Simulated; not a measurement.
# Sn6Gd2, PBE: a self-consistent calculation at fixed positions

Program: an electronic-structure code (development build), plane waves with its own PAW datasets. The cell matches entry 1523859 of the Crystallography Open Database, at 0.974 times its volume per atom.

## Input

Lengths are in Å, energies in eV and positions fractional. Keys for the starting density, mixing and convergence are left out.

```yaml
crystal:
  lattice:
    - [4.62834174, 0.0, 0.0]
    - [0.0, 9.25668347, 0.0]
    - [0.0, 0.0, 4.62834174]
  atoms:
    - { symbol: Sn, position: [0.0, 0.25, 0.5] }
    - { symbol: Sn, position: [0.0, 0.75, 0.5] }
    - { symbol: Sn, position: [0.5, 0.0, 0.5] }
    - { symbol: Sn, position: [0.5, 0.5, 0.5] }
    - { symbol: Sn, position: [0.5, 0.25, 0.0] }
    - { symbol: Sn, position: [0.5, 0.75, 0.0] }
    - { symbol: Gd, position: [0.0, 0.0, 0.0] }
    - { symbol: Gd, position: [0.0, 0.5, 0.0] }
kpoints:
  mp_grid: { grid: [4, 2, 4], shift: [0.5, 0.5, 0.5] }
magnetization:
  spin_polarized: true
scf:
  occupations: { method: fermi_dirac }
hamiltonian:
  pseudopotentials: { kind: paw }
  xc: pbe
basis:
  ecutwfc: 420
```

## Result

- Free energy: -54813.5349 eV per cell, -6851.6919 eV per atom (its zero depends on the PAW datasets)
- Energy extrapolated to zero smearing: -54813.4336 eV per cell
- Valence electrons: 120
- k-points at the start of the run: 16 (the crystal's symmetry wasn't imposed)
- Spin: collinear
- Total spin moment of the cell: about 0.0 μB

Electrons near each atom are the smooth valence density's integral over a sphere (radii in Å: Sn 1.40, Gd 1.40). The spheres may overlap, only waves up to 11 Å⁻¹ are summed, and the values aren't ionic charges. The spin moments are the program's own, from other spheres that don't overlap.

| Atom | Electrons | Spin moment, μB |
|---|---|---|
| Sn 1 | 12.27 | 0.00 |
| Sn 2 | 12.27 | 0.00 |
| Sn 3 | 12.27 | 0.03 |
| Sn 4 | 12.27 | -0.03 |
| Sn 5 | 12.27 | 0.00 |
| Sn 6 | 12.27 | 0.00 |
| Gd 7 | 15.79 | -6.91 |
| Gd 8 | 15.79 | 6.91 |

Long-wave Fourier components of the smooth valence density, as its integral over the cell times exp(-iG·r), in electrons:

| h k l | d, Å | Re | Im |
|---|---|---|---|
| 0 0 1 | 4.628 | 6.00 | 0.00 |
| 1 0 0 | 4.628 | 6.00 | 0.00 |
| 0 2 0 | 4.628 | 6.01 | 0.00 |
| 1 0 1 | 3.273 | 4.72 | 0.00 |
| 1 0 -1 | 3.273 | 4.72 | 0.00 |
| 0 2 1 | 3.273 | 4.72 | 0.00 |
| 0 2 -1 | 3.273 | 4.72 | 0.00 |
| 1 2 0 | 3.273 | 4.72 | 0.00 |
| 1 -2 0 | 3.273 | 4.72 | 0.00 |
| 1 2 1 | 2.672 | 62.5 | 0.00 |
| 1 2 -1 | 2.672 | 62.5 | 0.00 |
| 1 -2 1 | 2.672 | 62.5 | 0.00 |
| 1 -2 -1 | 2.672 | 62.5 | 0.00 |
| 0 0 2 | 2.314 | 53.4 | 0.00 |

This state isn't known to be the ground state.
